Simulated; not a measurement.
# GeSrP2O8, PBE: a self-consistent calculation at fixed positions

Program: an electronic-structure code (development build), plane waves with its own PAW datasets. The cell is strained, with displaced atoms. It was generated, and needn't be a real material.

## Input

Lengths are in Å, energies in eV and positions fractional. Keys for the starting density, mixing and convergence are left out.

```yaml
crystal:
  lattice:
    - [3.991703, 2.49405, -0.068465]
    - [4.066999, -2.610867, -0.03161]
    - [0.627223, 0.045578, -7.173423]
  atoms:
    - { symbol: Ge, position: [0.009533, 0.976119, 0.999746] }
    - { symbol: Sr, position: [0.996126, 0.993808, 0.500853] }
    - { symbol: P, position: [0.371667, 0.369668, 0.782527] }
    - { symbol: P, position: [0.620552, 0.637074, 0.202789] }
    - { symbol: O, position: [0.232008, 0.23361, 0.95114] }
    - { symbol: O, position: [0.756089, 0.77396, 0.055921] }
    - { symbol: O, position: [0.3116, 0.30982, 0.610944] }
    - { symbol: O, position: [0.692093, 0.694554, 0.405504] }
    - { symbol: O, position: [0.730132, 0.227727, 0.812495] }
    - { symbol: O, position: [0.778608, 0.269379, 0.189541] }
    - { symbol: O, position: [0.267272, 0.775535, 0.195526] }
    - { symbol: O, position: [0.22779, 0.72704, 0.808502] }
kpoints:
  mp_grid: { grid: [4, 4, 3], shift: [0.0, 0.0, 0.5] }
magnetization:
  spin_polarized: false
scf:
  occupations: { method: fermi_dirac }
  lower_state_search: "off"
hamiltonian:
  pseudopotentials: { kind: paw }
  xc: pbe
basis:
  ecutwfc: 420
```

## Result

- Free energy: -13896.4694 eV per cell, -1158.0391 eV per atom (its zero depends on the PAW datasets)
- Energy extrapolated to zero smearing: -13896.4694 eV per cell
- Valence electrons: 82
- k-points at the start of the run: 26
- Spin: not polarised

Electrons near each atom are the smooth valence density's integral over a sphere (radii in Å: Ge 1.40, Sr 1.40, P 1.39, O 0.95). The spheres may overlap, only waves up to 11 Å⁻¹ are summed, and the values aren't ionic charges.

| Atom | Electrons |
|---|---|
| Ge 1 | 14.37 |
| Sr 2 | 8.00 |
| P 3 | 10.39 |
| P 4 | 9.81 |
| O 5 | 5.92 |
| O 6 | 6.07 |
| O 7 | 6.07 |
| O 8 | 5.80 |
| O 9 | 5.95 |
| O 10 | 5.88 |
| O 11 | 6.00 |
| O 12 | 5.95 |

Long-wave Fourier components of the smooth valence density, as its integral over the cell times exp(-iG·r), in electrons:

| h k l | d, Å | Re | Im |
|---|---|---|---|
| 0 0 1 | 7.165 | 16.3 | 0.31 |
| 0 1 0 | 4.365 | 11.6 | 1.86 |
| 1 0 0 | 4.246 | 11.0 | -0.53 |
| 1 1 0 | 4.008 | 18.4 | 1.29 |
| 0 1 1 | 3.798 | 20.2 | 0.10 |
| 1 0 1 | 3.763 | 19.7 | -1.04 |
| 0 1 -1 | 3.661 | -4.05 | 1.28 |
| 1 1 1 | 3.657 | -4.56 | 0.33 |
| 0 0 2 | 3.582 | 8.12 | -0.67 |
| 1 0 -1 | 3.552 | -3.78 | -0.47 |
| 1 1 -1 | 3.358 | 19.8 | 0.29 |
| 1 0 2 | 2.831 | 12.8 | 0.99 |
| 0 1 2 | 2.827 | 13.0 | 1.94 |
| 1 1 2 | 2.814 | -5.06 | 1.01 |

This state isn't known to be the ground state.
